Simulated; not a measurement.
# In4Se4Nb2Al6, PBE: a self-consistent calculation at fixed positions

Program: an electronic-structure code (development build), plane waves with its own PAW datasets. The cell is a stack of two films. It was generated, and needn't be a real material.

## Input

Lengths are in Å, energies in eV and positions fractional. Keys for the starting density, mixing and convergence are left out.

```yaml
crystal:
  lattice:
    - [5.116868, -0.165105, -0.127692]
    - [-0.641062, -3.796109, 0.043877]
    - [-0.499824, -0.121959, 18.730234]
  atoms:
    - { symbol: In, position: [0.704465, 0.125411, 0.228219] }
    - { symbol: In, position: [0.443548, 0.593673, 0.069614] }
    - { symbol: In, position: [0.202433, 0.596099, 0.368805] }
    - { symbol: In, position: [0.932034, 0.04366, 0.514774] }
    - { symbol: Se, position: [0.061195, 0.165699, 0.05534] }
    - { symbol: Se, position: [0.084095, 0.613791, 0.23363] }
    - { symbol: Se, position: [0.600853, 0.652788, 0.540701] }
    - { symbol: Se, position: [0.619443, 0.04825, 0.352259] }
    - { symbol: Nb, position: [0.85416, 0.611382, 0.738986] }
    - { symbol: Nb, position: [0.236069, 0.815909, 0.913874] }
    - { symbol: Al, position: [0.763088, 0.095344, 0.644682] }
    - { symbol: Al, position: [0.04854, 0.259628, 0.821258] }
    - { symbol: Al, position: [0.512737, 0.971832, 0.782733] }
    - { symbol: Al, position: [0.840842, 0.189574, 0.96938] }
    - { symbol: Al, position: [0.310963, 0.383945, 0.691945] }
    - { symbol: Al, position: [0.706259, 0.584624, 0.87759] }
kpoints:
  mp_grid: { grid: [4, 5, 1], shift: [0.5, 0.0, 0.0] }
magnetization:
  spin_polarized: false
scf:
  occupations: { method: cold, width: 0.2126 }
  lower_state_search: "off"
hamiltonian:
  pseudopotentials: { kind: paw }
  xc: pbe
basis:
  ecutwfc: 420
```

## Result

- Free energy: -56591.7893 eV per cell, -3536.9868 eV per atom (its zero depends on the PAW datasets)
- Energy extrapolated to zero smearing: -56591.7898 eV per cell
- Valence electrons: 160
- k-points at the start of the run: 10
- Spin: not polarised

Electrons near each atom are the smooth valence density's integral over a sphere (radii in Å: In 1.40, Se 1.40, Nb 1.40, Al 1.40). The spheres may overlap, only waves up to 11 Å⁻¹ are summed, and the values aren't ionic charges.

| Atom | Electrons |
|---|---|
| In 1 | 11.49 |
| In 2 | 11.46 |
| In 3 | 11.39 |
| In 4 | 11.68 |
| Se 5 | 15.41 |
| Se 6 | 15.06 |
| Se 7 | 15.24 |
| Se 8 | 15.11 |
| Nb 9 | 11.64 |
| Nb 10 | 11.22 |
| Al 11 | 2.15 |
| Al 12 | 2.55 |
| Al 13 | 2.31 |
| Al 14 | 2.86 |
| Al 15 | 1.99 |
| Al 16 | 2.37 |

Long-wave Fourier components of the smooth valence density, as its integral over the cell times exp(-iG·r), in electrons:

| h k l | d, Å | Re | Im |
|---|---|---|---|
| 0 0 1 | 18.710 | -2.38 | -23.8 |
| 0 0 2 | 9.355 | 2.48 | 2.96 |
| 0 0 3 | 6.237 | 4.80 | 2.37 |
| 1 0 0 | 5.068 | 10.3 | 7.05 |
| 1 0 -1 | 4.953 | 16.9 | -26.1 |
| 1 0 1 | 4.833 | 4.33 | -24.8 |
| 0 0 4 | 4.678 | 19.7 | -25.0 |
| 1 0 -2 | 4.550 | -15.9 | -4.91 |
| 1 0 2 | 4.368 | 1.99 | -14.1 |
| 1 0 -3 | 4.031 | -0.19 | -9.97 |
| 1 0 3 | 3.842 | -9.15 | -10.3 |
| 0 1 0 | 3.814 | -1.00 | 15.9 |
| 0 1 1 | 3.749 | -10.7 | -13.8 |
| 0 0 5 | 3.742 | -11.0 | 8.73 |

This state isn't known to be the ground state.
